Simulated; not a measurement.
# LiIrF6, a composed functional: a self-consistent calculation at fixed positions

Program: an electronic-structure code (development build), plane waves with its own PAW datasets. The cell is strained, with displaced atoms. It was generated, and needn't be a real material.

## Input

Lengths are in Å, energies in eV and positions fractional. Keys for the starting density, mixing and convergence are left out.

```yaml
crystal:
  lattice:
    - [2.422322, 4.245469, 0.047686]
    - [-2.482118, 4.279992, 0.044738]
    - [-2.459541, 1.486053, 4.422484]
  atoms:
    - { symbol: Li, position: [0.441829, 0.046235, 0.50888] }
    - { symbol: Ir, position: [0.995769, 0.002544, 0.005828] }
    - { symbol: F, position: [0.233844, 0.125238, 0.794796] }
    - { symbol: F, position: [0.618957, 0.486502, 0.750669] }
    - { symbol: F, position: [0.902381, 0.872471, 0.771562] }
    - { symbol: F, position: [0.763415, 0.837633, 0.265173] }
    - { symbol: F, position: [0.344735, 0.485924, 0.219233] }
    - { symbol: F, position: [0.109968, 0.10745, 0.234286] }
kpoints:
  mp_grid: { grid: [5, 5, 4], shift: [0.5, 0.0, 0.0] }
magnetization:
  spin_polarized: false
scf:
  occupations: { method: fermi_dirac }
  lower_state_search: "off"
hamiltonian:
  pseudopotentials: { kind: paw }
  xc: { exchange: { pbe: 0.66, slater: 0.34 }, correlation: lyp }
basis:
  ecutwfc: 420
```

## Result

- Free energy: -16805.4845 eV per cell, -2100.6856 eV per atom (its zero depends on the PAW datasets)
- Energy extrapolated to zero smearing: -16805.3313 eV per cell
- Valence electrons: 62
- k-points at the start of the run: 51
- Spin: not polarised

Electrons near each atom are the smooth valence density's integral over a sphere (radii in Å: Li 1.40, Ir 1.40, F 0.96). The spheres may overlap, only waves up to 11 Å⁻¹ are summed, and the values aren't ionic charges.

| Atom | Electrons |
|---|---|
| Li 1 | 3.88 |
| Ir 2 | 17.97 |
| F 3 | 6.87 |
| F 4 | 6.72 |
| F 5 | 6.77 |
| F 6 | 6.70 |
| F 7 | 6.74 |
| F 8 | 6.85 |

Long-wave Fourier components of the smooth valence density, as the integral over the cell of the density times exp(-iG·r), in electrons:

| h k l | d, Å | Re | Im |
|---|---|---|---|
| 0 0 1 | 4.408 | 14.2 | -0.51 |
| 0 1 1 | 4.081 | 12.0 | -1.18 |
| 1 0 0 | 4.039 | 12.8 | -1.65 |
| 1 1 0 | 4.031 | 11.0 | 0.59 |
| 1 1 1 | 3.618 | 18.4 | 2.07 |
| 0 1 0 | 3.575 | 17.0 | -0.35 |
| 1 0 -1 | 3.541 | 17.7 | -0.78 |
| 0 1 2 | 2.628 | 6.17 | 2.19 |
| 1 0 1 | 2.619 | 6.71 | -2.74 |
| 1 1 -1 | 2.585 | 5.87 | -2.02 |
| 1 2 1 | 2.474 | -8.75 | -4.46 |
| 1 -1 -1 | 2.452 | -1.67 | 1.80 |
| 2 1 0 | 2.443 | -0.78 | 0.57 |
| 1 1 2 | 2.269 | 5.02 | -3.84 |

This state isn't known to be the ground state.
